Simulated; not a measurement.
# As4Ca8N4, PBE: a self-consistent calculation at fixed positions

Program: an electronic-structure code (development build), plane waves with its own PAW datasets. The cell is a known structure type with other elements put in, then strained and with its atoms displaced. It was generated, and needn't be a real material.

## Input

Lengths are in Å, energies in eV and positions fractional. Keys for the starting density, mixing and convergence are left out.

```yaml
crystal:
  lattice:
    - [0.056095, 5.414494, 5.542093]
    - [5.483437, 0.038803, 5.559385]
    - [5.460832, 5.409182, 0.061408]
  atoms:
    - { symbol: As, position: [0.974924, 0.027715, 0.002839] }
    - { symbol: As, position: [0.481938, 0.045462, 0.009553] }
    - { symbol: As, position: [0.01808, 0.002215, 0.511639] }
    - { symbol: As, position: [0.995643, 0.496785, 0.977648] }
    - { symbol: Ca, position: [0.254174, 0.268782, 0.218169] }
    - { symbol: Ca, position: [0.289608, 0.762873, 0.734264] }
    - { symbol: Ca, position: [0.269122, 0.255059, 0.72876] }
    - { symbol: Ca, position: [0.725082, 0.28727, 0.715255] }
    - { symbol: Ca, position: [0.752294, 0.239839, 0.281747] }
    - { symbol: Ca, position: [0.746109, 0.812168, 0.758173] }
    - { symbol: Ca, position: [0.261824, 0.764561, 0.215985] }
    - { symbol: Ca, position: [0.734147, 0.784543, 0.232429] }
    - { symbol: "N", position: [0.512232, 0.478176, 0.500573] }
    - { symbol: "N", position: [0.003239, 0.481, 0.529887] }
    - { symbol: "N", position: [0.541303, 0.520571, 0.984188] }
    - { symbol: "N", position: [0.475514, 0.029089, 0.480553] }
kpoints:
  mp_grid: { grid: [3, 3, 3], shift: [0.5, 0.5, 0.5] }
magnetization:
  spin_polarized: false
scf:
  occupations: { method: gaussian, width: 0.0221 }
  lower_state_search: "off"
hamiltonian:
  pseudopotentials: { kind: paw }
  xc: pbe
basis:
  ecutwfc: 420
```

## Result

- Free energy: -35496.0410 eV per cell, -2218.5026 eV per atom (its zero depends on the PAW datasets)
- Energy extrapolated to zero smearing: -35496.0388 eV per cell
- Valence electrons: 160
- k-points at the start of the run: 14
- Spin: not polarised

Electrons near each atom are the smooth valence density's integral over a sphere (radii in Å: As 1.40, Ca 1.40, N 1.02). The spheres may overlap, only waves up to 11 Å⁻¹ are summed, and the values aren't ionic charges.

| Atom | Electrons |
|---|---|
| As 1 | 14.14 |
| As 2 | 14.50 |
| As 3 | 14.28 |
| As 4 | 14.14 |
| Ca 5 | 8.76 |
| Ca 6 | 8.53 |
| Ca 7 | 8.65 |
| Ca 8 | 8.68 |
| Ca 9 | 8.64 |
| Ca 10 | 8.71 |
| Ca 11 | 8.52 |
| Ca 12 | 8.60 |
| N 13 | 4.52 |
| N 14 | 4.36 |
| N 15 | 4.41 |
| N 16 | 4.48 |

Long-wave Fourier components of the smooth valence density, as its integral over the cell times exp(-iG·r), in electrons:

| h k l | d, Å | Re | Im |
|---|---|---|---|
| 1 1 1 | 6.355 | -21.4 | 1.75 |
| 0 1 0 | 6.294 | 21.0 | -8.86 |
| 1 0 0 | 6.269 | 11.5 | 0.39 |
| 0 0 1 | 6.261 | 17.1 | 2.91 |
| 1 1 0 | 5.519 | -0.05 | -0.02 |
| 0 1 1 | 5.444 | -0.07 | -2.72 |
| 1 0 1 | 5.392 | 0.17 | 2.08 |
| 1 2 1 | 3.904 | -0.03 | 8.61 |
| 2 1 1 | 3.873 | 0.40 | -6.36 |
| 1 0 -1 | 3.848 | 0.41 | -0.75 |
| 1 1 2 | 3.843 | 0.96 | -5.27 |
| 0 1 -1 | 3.842 | 0.20 | 4.77 |
| 1 -1 0 | 3.819 | 0.06 | -0.47 |
| 2 2 1 | 3.340 | 18.3 | -4.62 |

This state isn't known to be the ground state.
